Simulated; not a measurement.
# Ba3P3Hf3, r2SCAN: a self-consistent calculation at fixed positions

Program: an electronic-structure code (development build), plane waves with its own PAW datasets. The cell is a known structure type with other elements put in, at an estimated volume. It was generated, and needn't be a real material.

## Input

Lengths are in Å, energies in eV and positions fractional. Keys for the starting density, mixing and convergence are left out.

```yaml
crystal:
  lattice:
    - [3.90659, 6.766411, 0.0]
    - [-3.90659, 6.766411, 0.0]
    - [0.0, 0.0, 4.601314]
  atoms:
    - { symbol: Ba, position: [0.58525, 0.41475, 0.5] }
    - { symbol: Ba, position: [0.41475, 0.0, 0.5] }
    - { symbol: Ba, position: [0.0, 0.58525, 0.5] }
    - { symbol: P, position: [0.33333, 0.33334, 0.0] }
    - { symbol: P, position: [0.66667, 0.66666, 0.0] }
    - { symbol: Hf, position: [0.238, 0.762, 0.0] }
    - { symbol: Hf, position: [0.762, 0.0, 0.0] }
    - { symbol: Hf, position: [0.0, 0.238, 0.0] }
    - { symbol: P, position: [0.0, 0.0, 0.5] }
kpoints:
  mp_grid: { grid: [3, 3, 4], shift: [0.0, 0.0, 0.5] }
magnetization:
  spin_polarized: false
scf:
  occupations: { method: fermi_dirac }
  lower_state_search: "off"
hamiltonian:
  pseudopotentials: { kind: paw }
  xc: r2scan
total_charge: 1
basis:
  ecutwfc: 500
```

## Result

- Free energy: -67385.3919 eV per cell, -7487.2658 eV per atom (its zero depends on the PAW datasets)
- Energy extrapolated to zero smearing: -67385.2195 eV per cell
- Valence electrons: 122
- k-points at the start of the run: 6
- Spin: not polarised

Electrons near each atom are the smooth valence density's integral over a sphere (radii in Å: Ba 1.40, P 1.39, Hf 1.40). The spheres may overlap, only waves up to 11 Å⁻¹ are summed, and the values aren't ionic charges.

| Atom | Electrons |
|---|---|
| Ba 1 | 7.42 |
| Ba 2 | 7.42 |
| Ba 3 | 7.42 |
| P 4 | 4.38 |
| P 5 | 4.38 |
| Hf 6 | 23.70 |
| Hf 7 | 23.70 |
| Hf 8 | 23.70 |
| P 9 | 4.37 |

Long-wave Fourier components of the smooth valence density, as its integral over the cell times exp(-iG·r), in electrons:

| h k l | d, Å | Re | Im |
|---|---|---|---|
| 0 1 0 | 6.766 | 21.6 | 0.00 |
| 1 1 0 | 6.766 | 21.6 | 0.00 |
| 1 0 0 | 6.766 | 21.6 | 0.00 |
| 0 0 1 | 4.601 | 49.6 | 0.00 |
| 1 2 0 | 3.907 | -14.4 | 26.9 |
| 1 -1 0 | 3.907 | -14.4 | 26.9 |
| 2 1 0 | 3.907 | -14.4 | -26.9 |
| 0 1 1 | 3.805 | 20.9 | 0.00 |
| 0 1 -1 | 3.805 | 20.9 | 0.00 |
| 1 0 1 | 3.805 | 20.9 | 0.00 |
| 1 0 -1 | 3.805 | 20.9 | 0.00 |
| 1 1 1 | 3.805 | 20.9 | 0.00 |
| 1 1 -1 | 3.805 | 20.9 | 0.00 |
| 0 2 0 | 3.383 | -10.1 | 0.00 |

This state isn't known to be the ground state.
